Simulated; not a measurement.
# Cu4La4Se4O4, PBE: a self-consistent calculation at fixed positions

Program: an electronic-structure code (development build), plane waves with its own PAW datasets. The cell is a slab in vacuum. It was generated, and needn't be a real material.

## Input

Lengths are in Å, energies in eV and positions fractional. Keys for the starting density, mixing and convergence are left out.

```yaml
crystal:
  lattice:
    - [4.089217, 0.0, 0.0]
    - [-0.089287, -8.815765, 0.0]
    - [0.0, 0.0, 20.23420504]
  atoms:
    - { symbol: Cu, position: [0.256578, 0.493276, 0.3498937] }
    - { symbol: Cu, position: [0.248183, 0.489602, 0.55332797] }
    - { symbol: Cu, position: [0.737151, 0.493059, 0.45099373] }
    - { symbol: Cu, position: [0.728139, 0.488934, 0.64956887] }
    - { symbol: La, position: [0.234528, 0.139213, 0.44996166] }
    - { symbol: La, position: [0.226317, 0.133701, 0.65161398] }
    - { symbol: La, position: [0.751572, 0.858095, 0.3485184] }
    - { symbol: La, position: [0.740223, 0.851779, 0.55125035] }
    - { symbol: Se, position: [0.239149, 0.665308, 0.45001953] }
    - { symbol: Se, position: [0.242449, 0.659382, 0.65311136] }
    - { symbol: Se, position: [0.755806, 0.325876, 0.35021077] }
    - { symbol: Se, position: [0.728352, 0.320626, 0.5530315] }
    - { symbol: O, position: [0.253324, 0.99719, 0.34688865] }
    - { symbol: O, position: [0.240269, 0.994862, 0.55123212] }
    - { symbol: O, position: [0.743398, 0.994512, 0.44976745] }
    - { symbol: O, position: [0.729011, 0.989153, 0.6517424] }
kpoints:
  mp_grid: { grid: [5, 2, 1], shift: [0.5, 0.5, 0.0] }
magnetization:
  spin_polarized: false
scf:
  occupations: { method: fermi_dirac }
hamiltonian:
  pseudopotentials: { kind: paw }
  xc: pbe
basis:
  ecutwfc: 420
efield:
  axis: 3
  dipole_correction: true
```

## Result

- Free energy: -75664.6672 eV per cell, -4729.0417 eV per atom (its zero depends on the PAW datasets)
- Energy extrapolated to zero smearing: -75664.6583 eV per cell
- Valence electrons: 208
- k-points at the start of the run: 5
- Spin: not polarised

Electrons near each atom are the smooth valence density's integral over a sphere (radii in Å: Cu 1.40, La 1.40, Se 1.40, O 0.95). The spheres may overlap, only waves up to 11 Å⁻¹ are summed, and the values aren't ionic charges.

| Atom | Electrons |
|---|---|
| Cu 1 | 18.34 |
| Cu 2 | 18.49 |
| Cu 3 | 18.47 |
| Cu 4 | 18.37 |
| La 5 | 8.25 |
| La 6 | 8.21 |
| La 7 | 8.21 |
| La 8 | 8.26 |
| Se 9 | 15.14 |
| Se 10 | 15.01 |
| Se 11 | 15.02 |
| Se 12 | 15.18 |
| O 13 | 5.60 |
| O 14 | 5.68 |
| O 15 | 5.68 |
| O 16 | 5.60 |

Long-wave Fourier components of the smooth valence density, as the integral over the cell of the density times exp(-iG·r), in electrons:

| h k l | d, Å | Re | Im |
|---|---|---|---|
| 0 0 1 | 20.234 | -158 | 1.02 |
| 0 0 2 | 10.117 | 47.7 | -1.31 |
| 0 1 0 | 8.816 | -55.2 | -3.82 |
| 0 1 1 | 8.082 | 36.2 | 2.02 |
| 0 1 -1 | 8.082 | 48.4 | 4.12 |
| 0 0 3 | 6.745 | 36.5 | 0.89 |
| 0 1 2 | 6.646 | -9.58 | -0.08 |
| 0 1 -2 | 6.646 | -17.0 | -2.22 |
| 0 1 3 | 5.357 | -2.85 | -1.07 |
| 0 1 -3 | 5.357 | -18.7 | -0.95 |
| 0 0 4 | 5.059 | -45.2 | -0.32 |
| 0 2 0 | 4.408 | 54.6 | 6.17 |
| 0 1 4 | 4.388 | -6.03 | 1.22 |
| 0 1 -4 | 4.388 | 36.0 | 3.35 |

This state isn't known to be the ground state.
